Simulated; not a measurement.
# Pb2Ga4O8, r2SCAN: a self-consistent calculation at fixed positions

Program: an electronic-structure code (development build), plane waves with its own PAW datasets. The cell is strained, with displaced atoms. It was generated, and needn't be a real material.

## Input

Lengths are in Å, energies in eV and positions fractional. Keys for the starting density, mixing and convergence are left out.

```yaml
crystal:
  lattice:
    - [-8.580073, 0.053702, -0.065892]
    - [0.040111, -0.008925, 5.224294]
    - [-0.009454, 4.738237, 2.604091]
  atoms:
    - { symbol: Pb, position: [0.745495, 0.973784, 0.039593] }
    - { symbol: Pb, position: [0.256794, 0.039332, 0.922772] }
    - { symbol: Ga, position: [0.947639, 0.306248, 0.328082] }
    - { symbol: Ga, position: [0.036943, 0.624921, 0.641999] }
    - { symbol: Ga, position: [0.545152, 0.309982, 0.356827] }
    - { symbol: Ga, position: [0.45172, 0.666457, 0.635939] }
    - { symbol: O, position: [0.917132, 0.62843, 0.392834] }
    - { symbol: O, position: [0.058549, 0.995577, 0.653622] }
    - { symbol: O, position: [0.57776, 0.660503, 0.371911] }
    - { symbol: O, position: [0.43623, 0.997518, 0.642117] }
    - { symbol: O, position: [0.0008, 0.333549, 0.007084] }
    - { symbol: O, position: [0.499322, 0.320514, 0.010416] }
    - { symbol: O, position: [0.756421, 0.166287, 0.364492] }
    - { symbol: O, position: [0.256866, 0.520739, 0.633915] }
kpoints:
  mp_grid: { grid: [2, 4, 4], shift: [0.5, 0.0, 0.0] }
magnetization:
  spin_polarized: false
scf:
  occupations: { method: fermi_dirac }
  lower_state_search: "off"
hamiltonian:
  pseudopotentials: { kind: paw }
  xc: r2scan
basis:
  ecutwfc: 500
```

## Result

- Free energy: -43554.8379 eV per cell, -3111.0599 eV per atom (its zero depends on the PAW datasets)
- Energy extrapolated to zero smearing: -43554.8379 eV per cell
- Valence electrons: 128
- k-points at the start of the run: 16
- Spin: not polarised

Electrons near each atom are the smooth valence density's integral over a sphere (radii in Å: Pb 1.40, Ga 1.40, O 0.95). The spheres may overlap, only waves up to 11 Å⁻¹ are summed, and the values aren't ionic charges.

| Atom | Electrons |
|---|---|
| Pb 1 | 11.82 |
| Pb 2 | 11.95 |
| Ga 3 | 13.50 |
| Ga 4 | 13.29 |
| Ga 5 | 12.88 |
| Ga 6 | 13.42 |
| O 7 | 5.83 |
| O 8 | 5.68 |
| O 9 | 5.78 |
| O 10 | 5.83 |
| O 11 | 5.81 |
| O 12 | 5.67 |
| O 13 | 5.78 |
| O 14 | 5.77 |

Long-wave Fourier components of the smooth valence density, as the integral over the cell of the density times exp(-iG·r), in electrons:

| h k l | d, Å | Re | Im |
|---|---|---|---|
| 1 0 0 | 8.579 | -0.80 | 2.12 |
| 0 0 1 | 4.742 | -17.1 | 1.62 |
| 0 1 0 | 4.582 | -3.88 | -8.87 |
| 0 1 1 | 4.569 | -0.70 | -8.00 |
| 2 0 0 | 4.289 | 28.5 | 3.65 |
| 1 0 1 | 4.173 | 31.6 | -0.56 |
| 1 0 -1 | 4.129 | -29.5 | -0.53 |
| 1 -1 0 | 4.075 | -10.8 | 3.84 |
| 1 -1 -1 | 4.045 | 8.11 | -1.86 |
| 1 1 1 | 4.021 | -9.19 | -3.84 |
| 1 1 0 | 4.009 | 4.43 | 0.05 |
| 2 0 1 | 3.201 | -25.5 | -2.18 |
| 2 -1 0 | 3.162 | -28.7 | 1.49 |
| 2 0 -1 | 3.162 | -24.5 | -1.03 |

This state isn't known to be the ground state.
